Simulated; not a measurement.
# Bi2V4Te8, r2SCAN: a self-consistent calculation at fixed positions

Program: an electronic-structure code (development build), plane waves with its own PAW datasets. The cell is a known structure type with other elements put in, at an estimated volume. It was generated, and needn't be a real material.

## Input

Lengths are in Å, energies in eV and positions fractional. Keys for the starting density, mixing and convergence are left out.

```yaml
crystal:
  lattice:
    - [0.0, 5.857113, 5.857113]
    - [5.857113, 0.0, 5.857113]
    - [5.857113, 5.857113, 0.0]
  atoms:
    - { symbol: Bi, position: [0.125, 0.125, 0.125] }
    - { symbol: Bi, position: [0.875, 0.875, 0.875] }
    - { symbol: V, position: [0.5, 0.5, 0.5] }
    - { symbol: V, position: [0.0, 0.5, 0.5] }
    - { symbol: V, position: [0.5, 0.5, 0.0] }
    - { symbol: V, position: [0.5, 0.0, 0.5] }
    - { symbol: Te, position: [0.262, 0.262, 0.262] }
    - { symbol: Te, position: [0.286, 0.738, 0.738] }
    - { symbol: Te, position: [0.262, 0.262, 0.714] }
    - { symbol: Te, position: [0.738, 0.286, 0.738] }
    - { symbol: Te, position: [0.714, 0.262, 0.262] }
    - { symbol: Te, position: [0.738, 0.738, 0.738] }
    - { symbol: Te, position: [0.262, 0.714, 0.262] }
    - { symbol: Te, position: [0.738, 0.738, 0.286] }
kpoints:
  mp_grid: { grid: [3, 3, 3], shift: [0.0, 0.0, 0.0] }
magnetization:
  spin_polarized: false
scf:
  occupations: { method: fermi_dirac, width: 0.0358 }
  lower_state_search: "off"
hamiltonian:
  pseudopotentials: { kind: paw }
  xc: r2scan
basis:
  ecutwfc: 500
```

## Result

- Free energy: -92447.7500 eV per cell, -6603.4107 eV per atom (its zero depends on the PAW datasets)
- Energy extrapolated to zero smearing: -92447.7249 eV per cell
- Valence electrons: 210
- k-points at the start of the run: 4
- Spin: not polarised

Electrons near each atom are the smooth valence density's integral over a sphere (radii in Å: Bi 1.40, V 1.40, Te 1.40). The spheres may overlap, only waves up to 11 Å⁻¹ are summed, and the values aren't ionic charges.

| Atom | Electrons |
|---|---|
| Bi 1 | 12.97 |
| Bi 2 | 12.97 |
| V 3 | 11.91 |
| V 4 | 11.91 |
| V 5 | 11.91 |
| V 6 | 11.91 |
| Te 7 | 14.22 |
| Te 8 | 14.22 |
| Te 9 | 14.22 |
| Te 10 | 14.22 |
| Te 11 | 14.22 |
| Te 12 | 14.22 |
| Te 13 | 14.22 |
| Te 14 | 14.22 |

Long-wave Fourier components of the smooth valence density, as its integral over the cell times exp(-iG·r), in electrons:

| h k l | d, Å | Re | Im |
|---|---|---|---|
| 0 0 1 | 6.763 | -18.0 | 0.00 |
| 0 1 0 | 6.763 | -18.0 | 0.00 |
| 1 0 0 | 6.763 | -18.0 | 0.00 |
| 1 1 1 | 6.763 | 18.0 | 0.00 |
| 0 1 -1 | 4.142 | 22.7 | 0.00 |
| 1 0 -1 | 4.142 | 22.7 | 0.00 |
| 1 1 2 | 4.142 | -22.7 | 0.00 |
| 1 2 1 | 4.142 | -22.7 | 0.00 |
| 1 -1 0 | 4.142 | 22.7 | 0.00 |
| 2 1 1 | 4.142 | -22.7 | 0.00 |
| 1 1 -1 | 3.532 | 28.1 | 0.00 |
| 1 2 0 | 3.532 | -28.1 | 0.00 |
| 2 1 0 | 3.532 | -28.1 | 0.00 |
| 2 2 1 | 3.532 | -28.1 | 0.00 |

This state isn't known to be the ground state.
